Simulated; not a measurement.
# K2Pd2Te2, PBE: a self-consistent calculation at fixed positions

Program: an electronic-structure code (development build), plane waves with its own PAW datasets. The cell is a known structure type with other elements put in, then strained and with its atoms displaced. It was generated, and needn't be a real material.

## Input

Lengths are in Å, energies in eV and positions fractional. Keys for the starting density, mixing and convergence are left out.

```yaml
crystal:
  lattice:
    - [5.885641, -0.004487, -0.224332]
    - [-0.003848, 5.175341, -0.16574]
    - [-0.259042, -0.223144, 6.610659]
  atoms:
    - { symbol: K, position: [0.214333, 0.461319, 0.726805] }
    - { symbol: K, position: [0.772171, 0.48089, 0.284823] }
    - { symbol: Pd, position: [0.985977, 0.040827, 0.042703] }
    - { symbol: Pd, position: [0.481617, 0.967959, 0.004752] }
    - { symbol: Te, position: [0.29052, 0.950236, 0.294342] }
    - { symbol: Te, position: [0.771829, 0.014132, 0.748986] }
kpoints:
  mp_grid: { grid: [3, 4, 3], shift: [0.5, 0.5, 0.5] }
magnetization:
  spin_polarized: false
scf:
  occupations: { method: fermi_dirac }
  lower_state_search: "off"
hamiltonian:
  pseudopotentials: { kind: paw }
  xc: pbe
basis:
  ecutwfc: 420
```

## Result

- Free energy: -30982.6367 eV per cell, -5163.7728 eV per atom (its zero depends on the PAW datasets)
- Energy extrapolated to zero smearing: -30982.5698 eV per cell
- Valence electrons: 86
- k-points at the start of the run: 18
- Spin: not polarised

Electrons near each atom are the smooth valence density's integral over a sphere (radii in Å: K 1.40, Pd 1.40, Te 1.40). The spheres may overlap, only waves up to 11 Å⁻¹ are summed, and the values aren't ionic charges.

| Atom | Electrons |
|---|---|
| K 1 | 7.82 |
| K 2 | 7.83 |
| Pd 3 | 17.64 |
| Pd 4 | 17.48 |
| Te 5 | 14.39 |
| Te 6 | 14.41 |

Long-wave Fourier components of the smooth valence density, as its integral over the cell times exp(-iG·r), in electrons:

| h k l | d, Å | Re | Im |
|---|---|---|---|
| 0 0 1 | 6.585 | 25.4 | -4.19 |
| 1 0 0 | 5.872 | 1.11 | 0.00 |
| 0 1 0 | 5.167 | 41.8 | -0.50 |
| 1 0 -1 | 4.561 | 10.7 | 0.47 |
| 1 0 1 | 4.224 | -10.3 | 3.92 |
| 0 1 -1 | 4.202 | 21.8 | 1.77 |
| 0 1 1 | 3.941 | 29.8 | -4.21 |
| 1 -1 0 | 3.889 | -7.73 | 7.84 |
| 1 1 0 | 3.869 | 0.83 | -7.52 |
| 1 1 -1 | 3.492 | 31.9 | 0.85 |
| 1 -1 -1 | 3.351 | 28.7 | 3.33 |
| 1 -1 1 | 3.347 | -27.3 | 12.3 |
| 0 0 2 | 3.293 | -5.74 | -1.15 |
| 1 1 1 | 3.199 | -29.4 | -6.10 |

This state isn't known to be the ground state.
